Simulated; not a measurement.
# Co8P4, PBE: a self-consistent calculation at fixed positions

Program: an electronic-structure code (development build), plane waves with its own PAW datasets. The cell is a slab in vacuum. It was generated, and needn't be a real material.

## Input

Lengths are in Å, energies in eV and positions fractional. Keys for the starting density, mixing and convergence are left out.

```yaml
crystal:
  lattice:
    - [3.366177, 0.0, 0.0]
    - [0.058607, 4.803298, 0.0]
    - [0.0, 0.0, 20.163494]
  atoms:
    - { symbol: Co, position: [0.012202, 0.392263, 0.154923] }
    - { symbol: Co, position: [0.903171, 0.367072, 0.386195] }
    - { symbol: Co, position: [0.472267, 0.134647, 0.036896] }
    - { symbol: Co, position: [0.473276, 0.222529, 0.266457] }
    - { symbol: Co, position: [0.039646, 0.646506, 0.023398] }
    - { symbol: Co, position: [0.936115, 0.68739, 0.255624] }
    - { symbol: Co, position: [0.416561, 0.843034, 0.146842] }
    - { symbol: Co, position: [0.390589, 0.885125, 0.378512] }
    - { symbol: P, position: [0.981613, 0.983321, 0.085757] }
    - { symbol: P, position: [0.926692, 0.046141, 0.322372] }
    - { symbol: P, position: [0.485332, 0.483046, 0.201278] }
    - { symbol: P, position: [0.365583, 0.567903, 0.431702] }
kpoints:
  mp_grid: { grid: [5, 4, 1], shift: [0.0, 0.0, 0.0] }
magnetization:
  spin_polarized: false
scf:
  occupations: { method: fermi_dirac }
  lower_state_search: "off"
hamiltonian:
  pseudopotentials: { kind: paw }
  xc: pbe
basis:
  ecutwfc: 420
```

## Result

- Free energy: -44025.8966 eV per cell, -3668.8247 eV per atom (its zero depends on the PAW datasets)
- Energy extrapolated to zero smearing: -44025.6365 eV per cell
- Valence electrons: 156
- k-points at the start of the run: 11
- Spin: not polarised

Electrons near each atom are the smooth valence density's integral over a sphere (radii in Å: Co 1.39, P 1.39). The spheres may overlap, only waves up to 11 Å⁻¹ are summed, and the values aren't ionic charges.

| Atom | Electrons |
|---|---|
| Co 1 | 17.37 |
| Co 2 | 17.16 |
| Co 3 | 16.81 |
| Co 4 | 17.46 |
| Co 5 | 16.33 |
| Co 6 | 16.92 |
| Co 7 | 17.17 |
| Co 8 | 17.32 |
| P 9 | 5.88 |
| P 10 | 5.84 |
| P 11 | 7.17 |
| P 12 | 5.43 |

Long-wave Fourier components of the smooth valence density, as its integral over the cell times exp(-iG·r), in electrons:

| h k l | d, Å | Re | Im |
|---|---|---|---|
| 0 0 1 | 20.163 | 24.6 | -104 |
| 0 0 2 | 10.082 | -10.9 | -5.64 |
| 0 0 3 | 6.721 | 21.2 | -25.3 |
| 0 0 4 | 5.041 | -5.20 | -4.56 |
| 0 1 0 | 4.803 | -4.30 | 2.13 |
| 0 1 1 | 4.673 | 1.36 | 8.79 |
| 0 1 -1 | 4.673 | 2.03 | 0.81 |
| 0 1 2 | 4.336 | 9.51 | 4.46 |
| 0 1 -2 | 4.336 | 0.27 | 1.02 |
| 0 0 5 | 4.033 | 31.1 | -7.90 |
| 0 1 3 | 3.908 | 10.9 | -10.8 |
| 0 1 -3 | 3.908 | 9.54 | 3.84 |
| 0 1 4 | 3.477 | -11.6 | -16.0 |
| 0 1 -4 | 3.477 | -1.74 | 16.2 |

This state isn't known to be the ground state.
